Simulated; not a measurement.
# RhS2, a composed functional: a self-consistent calculation at fixed positions

Program: an electronic-structure code (development build), plane waves with its own PAW datasets. The cell is a known structure type with other elements put in, at an estimated volume. It was generated, and needn't be a real material.

## Input

Lengths are in Å, energies in eV and positions fractional. Keys for the starting density, mixing and convergence are left out.

```yaml
crystal:
  lattice:
    - [3.440381, 0.0, 0.0]
    - [-1.720191, 2.979458, 0.0]
    - [0.0, 0.0, 4.764009]
  atoms:
    - { symbol: Rh, position: [0.0, 0.0, 0.0] }
    - { symbol: S, position: [0.3333, 0.6667, 0.25] }
    - { symbol: S, position: [0.6667, 0.3333, 0.75] }
kpoints:
  mp_grid: { grid: [4, 4, 3], shift: [0, 0, 0] }
magnetization:
  spin_polarized: false
scf:
  occupations: { method: fermi_dirac, width: 0.0319 }
hamiltonian:
  pseudopotentials: { kind: paw }
  xc: { preset: r2scan0, exx: 0.366 }
basis:
  ecutwfc: 500
```

## Result

The hybrid ran on the mesh above. Its free energy and density were then corrected to a 6×6×4 mesh, by adding the change that an r2SCAN run showed between the two meshes.

- Free energy: -8225.0948 eV per cell, -2741.6983 eV per atom (its zero depends on the PAW datasets)
- Valence electrons: 29
- k-points at the start of the run: 17
- Spin: not polarised

Electrons near each atom are the smooth valence density's integral over a sphere (radii in Å: Rh 1.40, S 1.32). The spheres may overlap, only waves up to 11 Å⁻¹ are summed, and the values aren't ionic charges.

| Atom | Electrons |
|---|---|
| Rh 1 | 16.81 |
| S 2 | 5.46 |
| S 3 | 5.46 |

Long-wave Fourier components of the smooth valence density, as the integral over the cell of the density times exp(-iG·r), in electrons:

| h k l | d, Å | Re | Im |
|---|---|---|---|
| 0 0 1 | 4.764 | 13.9 | 0.00 |
| 1 -1 0 | 2.979 | 8.12 | 0.00 |
| 0 1 0 | 2.979 | 8.12 | 0.00 |
| 1 0 0 | 2.979 | 8.12 | 0.00 |
| 1 -1 1 | 2.526 | 12.1 | 0.00 |
| 1 -1 -1 | 2.526 | 5.96 | 0.00 |
| 0 1 1 | 2.526 | 12.1 | 0.00 |
| 0 1 -1 | 2.526 | 5.92 | 0.00 |
| 1 0 1 | 2.526 | 5.92 | 0.00 |
| 1 0 -1 | 2.526 | 12.1 | 0.00 |
| 0 0 2 | 2.382 | 5.41 | 0.00 |
| 1 -1 2 | 1.861 | 6.42 | 0.00 |
| 1 -1 -2 | 1.861 | 6.37 | 0.00 |
| 0 1 2 | 1.861 | 6.42 | 0.00 |

This state isn't known to be the ground state.
